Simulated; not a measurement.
# HoBi, LDA: a self-consistent calculation at fixed positions

Program: an electronic-structure code (development build), plane waves with its own PAW datasets. The cell is a known structure type with other elements put in, at an estimated volume. It was generated, and needn't be a real material.

## Input

Lengths are in Å, energies in eV and positions fractional. Keys for the starting density, mixing and convergence are left out.

```yaml
crystal:
  lattice:
    - [3.737284, 0.0, 0.0]
    - [0.0, 3.737284, 0.0]
    - [0.0, 0.0, 3.737284]
  atoms:
    - { symbol: Ho, position: [0.0, 0.0, 0.0] }
    - { symbol: Bi, position: [0.5, 0.5, 0.5] }
kpoints:
  mp_grid: { grid: [5, 5, 5], shift: [0.0, 0.0, 0.0] }
magnetization:
  spin_polarized: false
scf:
  occupations: { method: fermi_dirac }
  lower_state_search: "off"
hamiltonian:
  pseudopotentials: { kind: paw }
  xc: lda
basis:
  ecutwfc: 420
```

## Result

- Free energy: -23185.2221 eV per cell, -11592.6111 eV per atom (its zero depends on the PAW datasets)
- Energy extrapolated to zero smearing: -23184.8914 eV per cell
- Valence electrons: 36
- k-points at the start of the run: 10
- Spin: not polarised

Electrons near each atom are the smooth valence density's integral over a sphere (radii in Å: Ho 1.40, Bi 1.40). The spheres may overlap, only waves up to 11 Å⁻¹ are summed, and the values aren't ionic charges.

| Atom | Electrons |
|---|---|
| Ho 1 | 19.03 |
| Bi 2 | 13.07 |

Long-wave Fourier components of the smooth valence density, as its integral over the cell times exp(-iG·r), in electrons:

| h k l | d, Å | Re | Im |
|---|---|---|---|
| 0 0 1 | 3.737 | 5.71 | 0.00 |
| 0 1 0 | 3.737 | 5.71 | 0.00 |
| 1 0 0 | 3.737 | 5.71 | 0.00 |
| 0 1 1 | 2.643 | 19.2 | 0.00 |
| 0 1 -1 | 2.643 | 19.2 | 0.00 |
| 1 0 1 | 2.643 | 19.2 | 0.00 |
| 1 0 -1 | 2.643 | 19.2 | 0.00 |
| 1 1 0 | 2.643 | 19.2 | 0.00 |
| 1 -1 0 | 2.643 | 19.2 | 0.00 |
| 1 1 1 | 2.158 | 5.42 | 0.00 |
| 1 1 -1 | 2.158 | 5.42 | 0.00 |
| 1 -1 1 | 2.158 | 5.42 | 0.00 |
| 1 -1 -1 | 2.158 | 5.42 | 0.00 |
| 0 0 2 | 1.869 | 12.4 | 0.00 |

This state isn't known to be the ground state.
